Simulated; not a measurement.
# Ru4F2Te4, a composed functional: a self-consistent calculation at fixed positions

Program: an electronic-structure code (development build), plane waves with its own PAW datasets. The cell is a known structure type with other elements put in, then strained and with its atoms displaced. It was generated, and needn't be a real material.

## Input

Lengths are in Å, energies in eV and positions fractional. Keys for the starting density, mixing and convergence are left out.

```yaml
crystal:
  lattice:
    - [2.045321, 3.335644, -0.061279]
    - [-1.965745, 3.2897, -0.00692]
    - [-0.218074, -0.157962, 14.751383]
  atoms:
    - { symbol: Ru, position: [0.951113, 0.051803, 0.152151] }
    - { symbol: Ru, position: [0.065353, 0.923045, 0.677155] }
    - { symbol: Ru, position: [0.97998, 0.000296, 0.341308] }
    - { symbol: Ru, position: [0.975254, 0.012332, 0.823621] }
    - { symbol: F, position: [0.326281, 0.365325, 0.255912] }
    - { symbol: F, position: [0.636865, 0.651507, 0.754695] }
    - { symbol: Te, position: [0.436468, 0.30286, 0.603941] }
    - { symbol: Te, position: [0.655616, 0.669097, 0.077259] }
    - { symbol: Te, position: [0.334985, 0.36701, 0.920195] }
    - { symbol: Te, position: [0.652445, 0.711714, 0.422074] }
kpoints:
  mp_grid: { grid: [5, 5, 2], shift: [0.5, 0.5, 0.5] }
magnetization:
  spin_polarized: false
scf:
  occupations: { method: fermi_dirac }
  lower_state_search: "off"
hamiltonian:
  pseudopotentials: { kind: paw }
  xc:
    exchange: { pbe: { weight: 1.0, kappa: 1.115, mu: 0.1808 } }
    correlation: { pbe: { weight: 1.0, beta: 0.0791 } }
basis:
  ecutwfc: 420
```

## Result

- Free energy: -52777.4410 eV per cell, -5277.7441 eV per atom (its zero depends on the PAW datasets)
- Energy extrapolated to zero smearing: -52777.3026 eV per cell
- Valence electrons: 142
- k-points at the start of the run: 25
- Spin: not polarised

Electrons near each atom are the smooth valence density's integral over a sphere (radii in Å: Ru 1.40, F 0.96, Te 1.40). The spheres may overlap, only waves up to 11 Å⁻¹ are summed, and the values aren't ionic charges.

| Atom | Electrons |
|---|---|
| Ru 1 | 15.20 |
| Ru 2 | 15.60 |
| Ru 3 | 15.10 |
| Ru 4 | 15.27 |
| F 5 | 6.59 |
| F 6 | 6.65 |
| Te 7 | 14.36 |
| Te 8 | 14.36 |
| Te 9 | 14.16 |
| Te 10 | 14.26 |

Long-wave Fourier components of the smooth valence density, as its integral over the cell times exp(-iG·r), in electrons:

| h k l | d, Å | Re | Im |
|---|---|---|---|
| 0 0 1 | 14.745 | 1.86 | 4.45 |
| 0 0 2 | 7.372 | -14.3 | -1.14 |
| 0 0 3 | 4.915 | 6.28 | -11.3 |
| 0 0 4 | 3.686 | -33.0 | 1.48 |
| 1 0 0 | 3.465 | 8.42 | 5.40 |
| 1 0 -1 | 3.400 | -7.85 | 2.44 |
| 0 1 0 | 3.395 | 16.0 | 2.67 |
| 1 0 1 | 3.347 | 14.7 | -3.24 |
| 0 1 1 | 3.318 | -1.97 | -4.58 |
| 1 1 0 | 3.312 | 23.4 | 5.66 |
| 0 1 -1 | 3.299 | -7.79 | -3.41 |
| 1 1 -1 | 3.245 | 8.27 | -7.36 |
| 1 1 1 | 3.217 | -7.77 | 3.47 |
| 1 0 -2 | 3.179 | -25.0 | -0.38 |

This state isn't known to be the ground state.
